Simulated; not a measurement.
# Tl2Ti2P2S10, PBEsol +U: a self-consistent calculation at fixed positions

Program: an electronic-structure code (development build), plane waves with its own PAW datasets. The cell is a slab in vacuum. It was generated, and needn't be a real material.

## Input

Lengths are in Å, energies in eV and positions fractional. Keys for the starting density, mixing and convergence are left out.

```yaml
crystal:
  lattice:
    - [6.120638, 0.0, 0.0]
    - [1.186347, 8.783832, 0.0]
    - [0.0, 0.0, 15.854785]
  atoms:
    - { symbol: Tl, position: [0.748209, 0.453821, 0.175745], spin: 0.0 }
    - { symbol: Tl, position: [0.313651, 0.289421, 0.316931], spin: 0.0 }
    - { symbol: Ti, position: [0.533351, 0.919543, 0.138459], spin: 1.0 }
    - { symbol: Ti, position: [0.56671, 0.808733, 0.339305], spin: -1.0 }
    - { symbol: P, position: [0.295089, 0.219813, 0.067102], spin: 0.0 }
    - { symbol: P, position: [0.800387, 0.493316, 0.405298], spin: 0.0 }
    - { symbol: S, position: [0.588228, 0.142203, 0.048497], spin: 0.0 }
    - { symbol: S, position: [0.404423, 0.851989, 0.007039], spin: 0.0 }
    - { symbol: S, position: [0.72079, 0.997502, 0.26378], spin: 0.0 }
    - { symbol: S, position: [0.358942, 0.736002, 0.217955], spin: 0.0 }
    - { symbol: S, position: [0.185413, 0.087676, 0.1694], spin: 0.0 }
    - { symbol: S, position: [0.877538, 0.617765, 0.329081], spin: 0.0 }
    - { symbol: S, position: [0.875962, 0.760051, 0.094202], spin: 0.0 }
    - { symbol: S, position: [0.230079, 0.962199, 0.383988], spin: 0.0 }
    - { symbol: S, position: [0.232325, 0.442827, 0.112371], spin: 0.0 }
    - { symbol: S, position: [0.859607, 0.277144, 0.364826], spin: 0.0 }
kpoints:
  mp_grid: { grid: [3, 2, 1], shift: [0.5, 0.0, 0.0] }
magnetization:
  spin_polarized: true
scf:
  occupations: { method: gaussian, width: 0.0356 }
hamiltonian:
  pseudopotentials: { kind: paw }
  xc: pbesol
  hubbard:
    projectors: all-electron-ortho-atomic
    sites: [{ species: Ti, l: d, u_eff: 4.69 }]
basis:
  ecutwfc: 420
```

## Result

- Free energy: -37860.3260 eV per cell, -2366.2704 eV per atom (its zero depends on the PAW datasets)
- Energy extrapolated to zero smearing: -37860.3223 eV per cell
- Valence electrons: 120
- k-points at the start of the run: 4
- Spin: collinear
- Total spin moment of the cell: about -0.6 μB

Electrons near each atom are the smooth valence density's integral over a sphere (radii in Å: Tl 1.40, Ti 1.40, P 1.39, S 1.32). The spheres may overlap, only waves up to 11 Å⁻¹ are summed, and the values aren't ionic charges. The spin moments are the program's own, from other spheres that don't overlap.

| Atom | Electrons | Spin moment, μB |
|---|---|---|
| Tl 1 | 11.13 | 0.00 |
| Tl 2 | 11.14 | 0.01 |
| Ti 3 | 10.97 | 0.07 |
| Ti 4 | 10.79 | -0.35 |
| P 5 | 5.31 | 0.04 |
| P 6 | 5.46 | 0.00 |
| S 7 | 5.59 | -0.04 |
| S 8 | 5.02 | -0.45 |
| S 9 | 5.26 | 0.07 |
| S 10 | 5.22 | 0.13 |
| S 11 | 5.29 | 0.04 |
| S 12 | 5.88 | 0.01 |
| S 13 | 5.00 | -0.29 |
| S 14 | 5.08 | 0.25 |
| S 15 | 5.24 | 0.05 |
| S 16 | 5.36 | 0.00 |

Long-wave Fourier components of the smooth valence density, as its integral over the cell times exp(-iG·r), in electrons:

| h k l | d, Å | Re | Im |
|---|---|---|---|
| 0 0 1 | 15.855 | 15.5 | -85.3 |
| 0 1 0 | 8.784 | 7.90 | 2.31 |
| 0 0 2 | 7.927 | -20.3 | -5.23 |
| 0 1 1 | 7.684 | 8.45 | -0.78 |
| 0 1 -1 | 7.684 | 6.22 | 3.89 |
| 1 0 0 | 6.066 | -22.4 | 4.23 |
| 0 1 2 | 5.885 | 5.27 | -2.92 |
| 0 1 -2 | 5.885 | 3.84 | 1.95 |
| 1 0 1 | 5.665 | -4.77 | 11.5 |
| 1 0 -1 | 5.665 | -15.2 | -17.5 |
| 1 1 0 | 5.336 | -29.3 | -19.6 |
| 0 0 3 | 5.285 | 11.7 | -17.8 |
| 1 1 1 | 5.058 | -19.8 | 27.0 |
| 1 1 -1 | 5.058 | 9.12 | -14.8 |

This state isn't known to be the ground state.
